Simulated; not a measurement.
# PdHO2, r2SCAN with spin-orbit coupling: a self-consistent calculation at fixed positions

Program: an electronic-structure code (development build), plane waves with its own PAW datasets. The cell is a known structure type with other elements put in, at an estimated volume. It was generated, and needn't be a real material.

## Input

Lengths are in Å, energies in eV and positions fractional. Keys for the starting density, mixing and convergence are left out.

```yaml
crystal:
  lattice:
    - [1.374682, 2.381016, 0.0]
    - [-1.374682, 2.381016, 0.0]
    - [0.0, -1.587344, 5.75965]
  atoms:
    - { symbol: Pd, position: [0.0, 0.0, 0.0], spin: 1, spin_axis: [0.0, -0.26569, 0.96406] }
    - { symbol: H, position: [0.5, 0.5, 0.5] }
    - { symbol: O, position: [0.11215, 0.11215, 0.33645] }
    - { symbol: O, position: [0.88785, 0.88785, 0.66355] }
kpoints:
  mp_grid: { grid: [7, 7, 3], shift: [0.5, 0.5, 0.0] }
magnetization:
  noncollinear: true
  spin_orbit: true
scf:
  occupations: { method: methfessel_paxton, width: 0.156 }
hamiltonian:
  pseudopotentials: { kind: paw_fr }
  xc: r2scan
basis:
  ecutwfc: 500
```

## Result

- Free energy: -8123.8773 eV per cell, -2030.9693 eV per atom (its zero depends on the PAW datasets)
- Energy extrapolated to zero smearing: -8123.8782 eV per cell
- Valence electrons: 31
- k-points at the start of the run: 44
- Spin: spinor wavefunctions
- Total spin moment of the cell: about (0.0, 0.0, 0.1) μB

Electrons near each atom are the smooth valence density's integral over a sphere (radii in Å: Pd 1.40, H 0.66, O 0.95). The spheres may overlap, only waves up to 11 Å⁻¹ are summed, and the values aren't ionic charges. The spin moments are the program's own, under a smooth weight round each atom that overlaps its neighbours', so an atom can show some of a neighbour's spin and they needn't add up to the total.

| Atom | Electrons | Spin moment (x, y, z), μB |
|---|---|---|
| Pd 1 | 17.54 | 0.00, 0.00, 0.01 |
| H 2 | 0.33 | 0.00, 0.00, 0.01 |
| O 3 | 5.44 | 0.00, -0.01, 0.03 |
| O 4 | 5.44 | 0.00, -0.01, 0.03 |

Long-wave Fourier components of the smooth valence density, as its integral over the cell times exp(-iG·r), in electrons:

| h k l | d, Å | Re | Im |
|---|---|---|---|
| 0 0 1 | 5.760 | 9.16 | 0.00 |
| 0 0 2 | 2.880 | 7.66 | 0.00 |
| 0 1 0 | 2.359 | 14.3 | 0.00 |
| 1 0 0 | 2.359 | 14.3 | 0.00 |
| 1 1 -1 | 2.359 | 14.2 | 0.00 |
| 0 1 -1 | 2.295 | 10.3 | 0.00 |
| 1 0 -1 | 2.295 | 10.3 | 0.00 |
| 1 1 0 | 2.295 | 10.2 | 0.00 |
| 0 1 1 | 2.085 | 2.22 | 0.00 |
| 1 0 1 | 2.085 | 2.22 | 0.00 |
| 1 1 -2 | 2.085 | 2.21 | 0.00 |
| 0 1 -2 | 1.961 | 1.69 | 0.00 |
| 1 0 -2 | 1.961 | 1.69 | 0.00 |
| 1 1 1 | 1.961 | 1.69 | 0.00 |

A later search on this cell and these settings reached a state 55 meV per atom lower, so the state above isn't the ground state.
